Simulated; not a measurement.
# ZnSe, PBE: a self-consistent calculation at fixed positions

Program: an electronic-structure code (development build), plane waves with its own PAW datasets. The cell matches entry 1539324 of the Crystallography Open Database, at 1.065 times its volume per atom.

## Input

Lengths are in Å, energies in eV and positions fractional. Keys for the starting density, mixing and convergence are left out.

```yaml
crystal:
  lattice:
    - [0.0, 2.884671, 2.884671]
    - [2.884671, 0.0, 2.884671]
    - [2.884671, 2.884671, 0.0]
  atoms:
    - { symbol: Zn, position: [0.25, 0.25, 0.25] }
    - { symbol: Se, position: [0.0, 0.0, 0.0] }
kpoints:
  mp_grid: { grid: [5, 5, 5], shift: [0.0, 0.0, 0.0] }
magnetization:
  spin_polarized: false
scf:
  occupations: { method: fermi_dirac }
  lower_state_search: "off"
hamiltonian:
  pseudopotentials: { kind: paw }
  xc: pbe
basis:
  ecutwfc: 420
```

## Result

- Free energy: -8789.5165 eV per cell, -4394.7583 eV per atom (its zero depends on the PAW datasets)
- Energy extrapolated to zero smearing: -8789.5164 eV per cell
- Valence electrons: 28
- k-points at the start of the run: 10
- Spin: not polarised

Electrons near each atom are the smooth valence density's integral over a sphere (radii in Å: Zn 1.40, Se 1.40). The spheres may overlap, only waves up to 11 Å⁻¹ are summed, and the values aren't ionic charges.

| Atom | Electrons |
|---|---|
| Zn 1 | 11.20 |
| Se 2 | 15.07 |

Long-wave Fourier components of the smooth valence density, as its integral over the cell times exp(-iG·r), in electrons:

| h k l | d, Å | Re | Im |
|---|---|---|---|
| 1 1 1 | 3.331 | 11.6 | 8.85 |
| 0 0 1 | 3.331 | 11.6 | -8.85 |
| 0 1 0 | 3.331 | 11.6 | -8.85 |
| 1 0 0 | 3.331 | 11.6 | -8.85 |
| 0 1 1 | 2.885 | 2.38 | 0.00 |
| 1 0 1 | 2.885 | 2.38 | 0.00 |
| 1 1 0 | 2.885 | 2.38 | 0.00 |
| 0 1 -1 | 2.040 | 14.4 | 0.00 |
| 1 0 -1 | 2.040 | 14.4 | 0.00 |
| 1 1 2 | 2.040 | 14.4 | 0.00 |
| 1 2 1 | 2.040 | 14.4 | 0.00 |
| 1 -1 0 | 2.040 | 14.4 | 0.00 |
| 2 1 1 | 2.040 | 14.4 | 0.00 |
| 0 1 2 | 1.740 | 6.66 | 5.63 |

This state isn't known to be the ground state.
